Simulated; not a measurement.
# CsSbF13Ca, r2SCAN: a self-consistent calculation at fixed positions

Program: an electronic-structure code (development build), plane waves with its own PAW datasets. The cell is a stack of two films. It was generated, and needn't be a real material.

## Input

Lengths are in Å, energies in eV and positions fractional. Keys for the starting density, mixing and convergence are left out.

```yaml
crystal:
  lattice:
    - [5.390578, -0.050825, -0.039359]
    - [-0.216902, -5.458766, 0.037211]
    - [-0.072577, -0.063382, 9.958991]
  atoms:
    - { symbol: Cs, position: [0.947392, 0.395404, 0.252342] }
    - { symbol: Sb, position: [0.364392, 0.835208, 0.502895] }
    - { symbol: F, position: [0.329044, 0.186882, 0.09189] }
    - { symbol: F, position: [0.63969, 0.055778, 0.465301] }
    - { symbol: F, position: [0.595216, 0.831502, 0.140052] }
    - { symbol: F, position: [0.444169, 0.54861, 0.392076] }
    - { symbol: F, position: [0.196891, 0.717418, 0.012914] }
    - { symbol: F, position: [0.183196, 0.925936, 0.350861] }
    - { symbol: F, position: [0.443034, 0.73275, 0.909457] }
    - { symbol: Ca, position: [0.973773, 0.247666, 0.933819] }
    - { symbol: F, position: [0.368748, 0.727932, 0.724108] }
    - { symbol: F, position: [0.791567, 0.574493, 0.849421] }
    - { symbol: F, position: [0.815979, 0.916808, 0.585287] }
    - { symbol: F, position: [0.123212, 0.226248, 0.686407] }
    - { symbol: F, position: [0.669516, 0.354099, 0.566095] }
    - { symbol: F, position: [0.615002, 0.033945, 0.879568] }
kpoints:
  mp_grid: { grid: [4, 4, 2], shift: [0.0, 0.5, 0.0] }
magnetization:
  spin_polarized: false
scf:
  occupations: { method: gaussian, width: 0.0112 }
  lower_state_search: "off"
hamiltonian:
  pseudopotentials: { kind: paw }
  xc: r2scan
basis:
  ecutwfc: 500
```

## Result

- Free energy: -24513.6352 eV per cell, -1532.1022 eV per atom (its zero depends on the PAW datasets)
- Energy extrapolated to zero smearing: -24513.6318 eV per cell
- Valence electrons: 125
- k-points at the start of the run: 16
- Spin: not polarised

Electrons near each atom are the smooth valence density's integral over a sphere (radii in Å: Cs 1.40, Sb 1.40, F 0.96, Ca 1.40). The spheres may overlap, only waves up to 11 Å⁻¹ are summed, and the values aren't ionic charges.

| Atom | Electrons |
|---|---|
| Cs 1 | 6.68 |
| Sb 2 | 13.24 |
| F 3 | 6.56 |
| F 4 | 6.68 |
| F 5 | 6.47 |
| F 6 | 6.70 |
| F 7 | 6.48 |
| F 8 | 6.75 |
| F 9 | 6.34 |
| Ca 10 | 8.30 |
| F 11 | 6.49 |
| F 12 | 6.56 |
| F 13 | 6.50 |
| F 14 | 6.50 |
| F 15 | 6.47 |
| F 16 | 6.53 |

Long-wave Fourier components of the smooth valence density, as its integral over the cell times exp(-iG·r), in electrons:

| h k l | d, Å | Re | Im |
|---|---|---|---|
| 0 0 1 | 9.958 | -5.83 | 8.59 |
| 0 1 0 | 5.460 | 13.0 | 13.3 |
| 1 0 0 | 5.388 | -18.0 | -6.36 |
| 0 0 2 | 4.979 | 21.2 | 8.06 |
| 0 1 1 | 4.814 | -8.43 | -4.17 |
| 1 0 -1 | 4.767 | 17.0 | -1.91 |
| 0 1 -1 | 4.762 | -7.34 | -2.67 |
| 1 0 1 | 4.711 | 1.43 | -0.32 |
| 1 -1 0 | 3.894 | -19.4 | 19.9 |
| 1 1 0 | 3.779 | 5.86 | -24.7 |
| 0 1 2 | 3.703 | 4.62 | 0.07 |
| 1 0 -2 | 3.683 | -11.0 | 1.67 |
| 0 1 -2 | 3.655 | 18.7 | 10.4 |
| 1 -1 -1 | 3.651 | 9.22 | 5.48 |

This state isn't known to be the ground state.
